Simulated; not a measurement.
# Ni2Pt2, PBE: a self-consistent calculation at fixed positions

Program: an electronic-structure code (development build), plane waves with its own PAW datasets. The cell is a known structure type with other elements put in, at an estimated volume. It was generated, and needn't be a real material.

## Input

Lengths are in Å, energies in eV and positions fractional. Keys for the starting density, mixing and convergence are left out.

```yaml
crystal:
  lattice:
    - [2.67562013, 0.0, 3.65460196]
    - [0.0, 2.67562013, 0.0]
    - [2.67562013, 0.0, -3.65460196]
  atoms:
    - { symbol: Ni, position: [0.0, 0.0, 0.0], spin: 2, spin_axis: [-0.5425, -0.5253, 0.65556] }
    - { symbol: Ni, position: [0.5, 0.0, 0.5], spin: 2, spin_axis: [0.35461, 0.50241, -0.78856] }
    - { symbol: Pt, position: [0.0, 0.5, 0.5] }
    - { symbol: Pt, position: [0.5, 0.5, 0.0] }
kpoints:
  mp_grid: { grid: [4, 7, 4], shift: [0.0, 0.5, 0.0] }
magnetization:
  noncollinear: true
  spin_orbit: false
scf:
  occupations: { method: methfessel_paxton, width: 0.1183 }
hamiltonian:
  pseudopotentials: { kind: paw }
  xc: pbe
basis:
  ecutwfc: 420
```

## Result

- Free energy: -36725.7884 eV per cell, -9181.4471 eV per atom (its zero depends on the PAW datasets)
- Energy extrapolated to zero smearing: -36725.7879 eV per cell
- Valence electrons: 72
- k-points at the start of the run: 28
- Spin: spinor wavefunctions
- Total spin moment of the cell: about (1.6, 0.2, 1.1) μB

Electrons near each atom are the smooth valence density's integral over a sphere (radii in Å: Ni 1.38, Pt 1.40). The spheres may overlap, only waves up to 11 Å⁻¹ are summed, and the values aren't ionic charges. The spin moments are the program's own, under a smooth weight round each atom that overlaps its neighbours', so an atom can show some of a neighbour's spin and they needn't add up to the total.

| Atom | Electrons | Spin moment (x, y, z), μB |
|---|---|---|
| Ni 1 | 17.84 | 0.56, 0.07, 0.40 |
| Ni 2 | 17.84 | 0.56, 0.07, 0.40 |
| Pt 3 | 17.20 | 0.22, 0.03, 0.16 |
| Pt 4 | 17.20 | 0.22, 0.03, 0.16 |

Long-wave Fourier components of the smooth valence density, as its integral over the cell times exp(-iG·r), in electrons:

| h k l | d, Å | Re | Im |
|---|---|---|---|
| 1 0 -1 | 3.655 | 4.21 | 0.00 |
| 1 0 1 | 2.676 | 6.32 | 0.00 |
| 0 1 0 | 2.676 | 6.32 | 0.00 |
| 0 0 2 | 2.159 | 36.6 | 0.00 |
| 1 1 -1 | 2.159 | 36.6 | 0.00 |
| 1 -1 -1 | 2.159 | 36.6 | 0.00 |
| 2 0 0 | 2.159 | 36.6 | 0.00 |
| 1 1 1 | 1.892 | 31.4 | 0.00 |
| 1 -1 1 | 1.892 | 31.4 | 0.00 |
| 2 0 -2 | 1.827 | 30.0 | 0.00 |
| 0 1 2 | 1.680 | 8.85 | 0.00 |
| 0 1 -2 | 1.680 | 8.85 | 0.00 |
| 2 1 0 | 1.680 | 8.85 | 0.00 |
| 2 -1 0 | 1.680 | 8.85 | 0.00 |

This state isn't known to be the ground state.
